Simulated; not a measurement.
# AlTiCu2, PBE0: a self-consistent calculation at fixed positions

Program: an electronic-structure code (development build), plane waves with its own PAW datasets. The cell is strained, with displaced atoms. It was generated, and needn't be a real material.

## Input

Lengths are in Å, energies in eV and positions fractional. Keys for the starting density, mixing and convergence are left out.

```yaml
crystal:
  lattice:
    - [0.017016, 3.144212, 3.102021]
    - [3.06039, -0.002972, 3.122009]
    - [3.06066, 3.164471, -0.003243]
  atoms:
    - { symbol: Al, position: [0.999803, 0.975347, 0.011127] }
    - { symbol: Ti, position: [0.501151, 0.491002, 0.508152], spin: -1.0 }
    - { symbol: Cu, position: [0.227071, 0.267824, 0.263437], spin: -1.0 }
    - { symbol: Cu, position: [0.75798, 0.755929, 0.731955], spin: 1.0 }
kpoints:
  mp_grid: { grid: [3, 3, 3], shift: [0, 0, 0] }
magnetization:
  spin_polarized: true
scf:
  occupations: { method: cold, width: 0.0471 }
hamiltonian:
  pseudopotentials: { kind: paw }
  xc: pbe0
basis:
  ecutwfc: 420
```

## Result

The hybrid ran on the mesh above. Its free energy and density were then corrected to a 5×5×5 mesh, by adding the change that a PBE run showed between the two meshes.

- Free energy: -16286.7184 eV per cell, -4071.6796 eV per atom (its zero depends on the PAW datasets)
- Valence electrons: 53
- k-points at the start of the run: 14
- Spin: collinear
- Total spin moment of the cell: about -0.1 μB

Electrons near each atom are the smooth valence density's integral over a sphere (radii in Å: Al 1.40, Ti 1.40, Cu 1.40). The spheres may overlap, only waves up to 11 Å⁻¹ are summed, and the values aren't ionic charges. The spin moments are the program's own, from other spheres that don't overlap.

| Atom | Electrons | Spin moment, μB |
|---|---|---|
| Al 1 | 2.08 | 0.01 |
| Ti 2 | 10.66 | -0.23 |
| Cu 3 | 18.75 | -0.01 |
| Cu 4 | 18.75 | -0.01 |

Long-wave Fourier components of the smooth valence density, as the integral over the cell of the density times exp(-iG·r), in electrons:

| h k l | d, Å | Re | Im |
|---|---|---|---|
| 0 0 1 | 3.596 | -10.4 | 0.31 |
| 0 1 0 | 3.595 | -8.43 | -0.23 |
| 1 1 1 | 3.591 | -6.02 | 0.09 |
| 1 0 0 | 3.565 | -4.19 | 0.21 |
| 1 0 1 | 3.156 | -21.8 | -2.34 |
| 1 1 0 | 3.114 | -21.7 | 1.29 |
| 0 1 1 | 3.052 | -21.4 | 1.85 |
| 0 1 -1 | 2.225 | 29.8 | -1.63 |
| 2 1 1 | 2.208 | 29.7 | 0.77 |
| 1 1 2 | 2.200 | 29.4 | -0.25 |
| 1 -1 0 | 2.188 | 29.1 | 2.61 |
| 1 2 1 | 2.186 | 29.3 | -1.86 |
| 1 0 -1 | 2.174 | 28.9 | 1.00 |
| 1 0 2 | 1.901 | -2.46 | 0.68 |

This state isn't known to be the ground state. The atoms' spin moments are those before the correction to the finer mesh.
